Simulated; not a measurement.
# S4Li2Nb2, LDA with spin-orbit coupling: a self-consistent calculation at fixed positions

Program: an electronic-structure code (development build), plane waves with its own PAW datasets. The cell is strained, with displaced atoms. It was generated, and needn't be a real material.

## Input

Lengths are in Å, energies in eV and positions fractional. Keys for the starting density, mixing and convergence are left out.

```yaml
crystal:
  lattice:
    - [1.562922, 2.880404, -0.001649]
    - [-1.717959, 2.969915, -0.086131]
    - [0.327176, -0.196269, 12.204795]
  atoms:
    - { symbol: S, position: [0.362025, 0.347207, 0.131757] }
    - { symbol: S, position: [0.637717, 0.685955, 0.620762] }
    - { symbol: S, position: [0.33927, 0.315245, 0.377007] }
    - { symbol: S, position: [0.69172, 0.678455, 0.866846] }
    - { symbol: Li, position: [0.994145, 0.994416, 0.003981] }
    - { symbol: Li, position: [0.014497, 0.985311, 0.496597] }
    - { symbol: Nb, position: [0.999364, 0.000182, 0.244096], spin: 1, spin_axis: [0.02679, -0.01607, 0.99951] }
    - { symbol: Nb, position: [0.001059, 0.0022, 0.754728], spin: 1, spin_axis: [0.02679, -0.01607, 0.99951] }
kpoints:
  mp_grid: { grid: [6, 6, 2], shift: [0.0, 0.5, 0.5] }
magnetization:
  noncollinear: true
  spin_orbit: true
scf:
  occupations: { method: fermi_dirac }
hamiltonian:
  pseudopotentials: { kind: paw_fr }
  xc: lda
basis:
  ecutwfc: 420
```

## Result

- Free energy: -12779.0415 eV per cell, -1597.3802 eV per atom (its zero depends on the PAW datasets)
- Energy extrapolated to zero smearing: -12779.0378 eV per cell
- Valence electrons: 56
- k-points at the start of the run: 72
- Spin: spinor wavefunctions, with every site's spin moment under 0.01 μB

Electrons near each atom are the smooth valence density's integral over a sphere (radii in Å: S 1.32, Li 1.40, Nb 1.40). The spheres may overlap, only waves up to 11 Å⁻¹ are summed, and the values aren't ionic charges.

| Atom | Electrons |
|---|---|
| S 1 | 5.78 |
| S 2 | 5.53 |
| S 3 | 5.54 |
| S 4 | 5.73 |
| Li 5 | 3.08 |
| Li 6 | 3.22 |
| Nb 7 | 11.78 |
| Nb 8 | 11.74 |

Long-wave Fourier components of the smooth valence density, as the integral over the cell of the density times exp(-iG·r), in electrons:

| h k l | d, Å | Re | Im |
|---|---|---|---|
| 0 0 1 | 12.188 | 0.28 | -0.14 |
| 0 0 2 | 6.094 | -17.1 | -0.18 |
| 0 0 3 | 4.063 | -2.83 | -0.29 |
| 0 0 4 | 3.047 | 6.71 | -0.07 |
| 0 1 0 | 2.922 | 12.4 | 0.35 |
| 1 1 0 | 2.921 | 12.0 | 0.46 |
| 0 1 -1 | 2.881 | 6.36 | -0.20 |
| 1 1 -1 | 2.859 | -5.44 | 1.36 |
| 1 1 1 | 2.822 | 6.57 | 0.01 |
| 0 1 1 | 2.804 | -5.67 | 0.15 |
| 1 0 0 | 2.794 | 11.0 | 0.09 |
| 1 0 1 | 2.741 | -4.36 | 0.83 |
| 1 0 -1 | 2.706 | 5.79 | 0.38 |
| 0 1 -2 | 2.699 | -8.53 | 0.14 |

This state isn't known to be the ground state.
